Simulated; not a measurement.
# Cu2Si2Lu2, PBEsol: a self-consistent calculation at fixed positions

Program: an electronic-structure code (development build), plane waves with its own PAW datasets. The cell is a known structure type with other elements put in, at an estimated volume. It was generated, and needn't be a real material.

## Input

Lengths are in Å, energies in eV and positions fractional. Keys for the starting density, mixing and convergence are left out.

```yaml
crystal:
  lattice:
    - [4.098165, 0.0, 0.0]
    - [-2.049082, 3.549118, 0.0]
    - [0.0, 0.0, 7.509874]
  atoms:
    - { symbol: Cu, position: [0.3333, 0.6667, 0.25] }
    - { symbol: Cu, position: [0.6666, 0.3333, 0.75] }
    - { symbol: Si, position: [0.3333, 0.6667, 0.75] }
    - { symbol: Si, position: [0.6666, 0.3333, 0.25] }
    - { symbol: Lu, position: [0.0, 0.0, 0.0] }
    - { symbol: Lu, position: [0.0, 0.0, 0.5] }
kpoints:
  mp_grid: { grid: [5, 5, 3], shift: [0.0, 0.0, 0.0] }
magnetization:
  spin_polarized: false
scf:
  occupations: { method: gaussian, width: 0.012 }
  lower_state_search: "off"
hamiltonian:
  pseudopotentials: { kind: paw }
  xc: pbesol
basis:
  ecutwfc: 420
```

## Result

- Free energy: -43647.3393 eV per cell, -7274.5565 eV per atom (its zero depends on the PAW datasets)
- Energy extrapolated to zero smearing: -43647.3391 eV per cell
- Valence electrons: 96
- k-points at the start of the run: 18
- Spin: not polarised

Electrons near each atom are the smooth valence density's integral over a sphere (radii in Å: Cu 1.40, Si 1.40, Lu 1.40). The spheres may overlap, only waves up to 11 Å⁻¹ are summed, and the values aren't ionic charges.

| Atom | Electrons |
|---|---|
| Cu 1 | 18.79 |
| Cu 2 | 18.79 |
| Si 3 | 3.50 |
| Si 4 | 3.50 |
| Lu 5 | 22.83 |
| Lu 6 | 22.83 |

Long-wave Fourier components of the smooth valence density, as its integral over the cell times exp(-iG·r), in electrons:

| h k l | d, Å | Re | Im |
|---|---|---|---|
| 0 0 2 | 3.755 | 3.03 | 0.00 |
| 0 1 0 | 3.549 | 20.2 | 0.00 |
| 1 0 0 | 3.549 | 20.2 | -0.01 |
| 1 -1 0 | 3.549 | 20.2 | -0.01 |
| 0 1 1 | 3.209 | 23.7 | 0.00 |
| 0 1 -1 | 3.209 | -23.7 | 0.00 |
| 1 0 1 | 3.209 | -23.7 | -0.01 |
| 1 0 -1 | 3.209 | 23.7 | 0.01 |
| 1 -1 1 | 3.209 | 23.7 | 0.01 |
| 1 -1 -1 | 3.209 | -23.7 | -0.01 |
| 0 1 2 | 2.579 | 45.2 | 0.00 |
| 0 1 -2 | 2.579 | 45.2 | 0.00 |
| 1 0 2 | 2.579 | 45.2 | 0.00 |
| 1 0 -2 | 2.579 | 45.2 | 0.00 |

This state isn't known to be the ground state.
